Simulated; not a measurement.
# Fe2Se4, PBE with spin-orbit coupling: a self-consistent calculation at fixed positions

Program: an electronic-structure code (development build), plane waves with its own PAW datasets. The cell is strained, with displaced atoms. It was generated, and needn't be a real material.

## Input

Lengths are in Å, energies in eV and positions fractional. Keys for the starting density, mixing and convergence are left out.

```yaml
crystal:
  lattice:
    - [4.670887, -0.176327, 0.100356]
    - [-0.212187, 5.809565, -0.013766]
    - [0.074822, -0.008529, 3.435339]
  atoms:
    - { symbol: Fe, position: [0.007176, 0.988914, 0.990129] }
    - { symbol: Fe, position: [0.510519, 0.498347, 0.495473] }
    - { symbol: Se, position: [0.219416, 0.381629, 0.007655] }
    - { symbol: Se, position: [0.800846, 0.632541, 0.011061] }
    - { symbol: Se, position: [0.726672, 0.126081, 0.497879] }
    - { symbol: Se, position: [0.294937, 0.859083, 0.485494] }
kpoints:
  mp_grid: { grid: [4, 3, 5], shift: [0.5, 0.0, 0.0] }
magnetization:
  noncollinear: true
  spin_orbit: true
scf:
  occupations: { method: fermi_dirac }
hamiltonian:
  pseudopotentials: { kind: paw_fr }
  xc: pbe
basis:
  ecutwfc: 420
```

## Result

- Free energy: -30839.7471 eV per cell, -5139.9579 eV per atom (its zero depends on the PAW datasets)
- Energy extrapolated to zero smearing: -30839.7348 eV per cell
- Valence electrons: 96
- k-points at the start of the run: 30
- Spin: spinor wavefunctions, with every site's spin moment under 0.01 μB

Electrons near each atom are the smooth valence density's integral over a sphere (radii in Å: Fe 1.40, Se 1.40). The spheres may overlap, only waves up to 11 Å⁻¹ are summed, and the values aren't ionic charges.

| Atom | Electrons |
|---|---|
| Fe 1 | 16.47 |
| Fe 2 | 16.52 |
| Se 3 | 15.35 |
| Se 4 | 15.43 |
| Se 5 | 15.25 |
| Se 6 | 15.29 |

Long-wave Fourier components of the smooth valence density, as its integral over the cell times exp(-iG·r), in electrons:

| h k l | d, Å | Re | Im |
|---|---|---|---|
| 0 1 0 | 5.797 | -1.08 | 2.62 |
| 1 0 0 | 4.658 | 1.07 | 0.25 |
| 1 -1 0 | 3.770 | 16.9 | -0.25 |
| 1 1 0 | 3.507 | 18.4 | 1.55 |
| 0 0 1 | 3.433 | 0.01 | -2.18 |
| 0 1 -1 | 2.957 | -7.43 | -0.26 |
| 0 1 1 | 2.951 | -5.82 | 2.13 |
| 0 2 0 | 2.899 | 20.1 | 1.63 |
| 1 0 1 | 2.822 | 31.3 | -0.93 |
| 1 0 -1 | 2.708 | 31.4 | -2.80 |
| 1 -1 1 | 2.586 | 26.2 | -1.86 |
| 1 -2 0 | 2.547 | -37.0 | 1.43 |
| 1 -1 -1 | 2.494 | 26.2 | -3.12 |
| 1 1 1 | 2.492 | -28.0 | 3.55 |

This state isn't known to be the ground state.
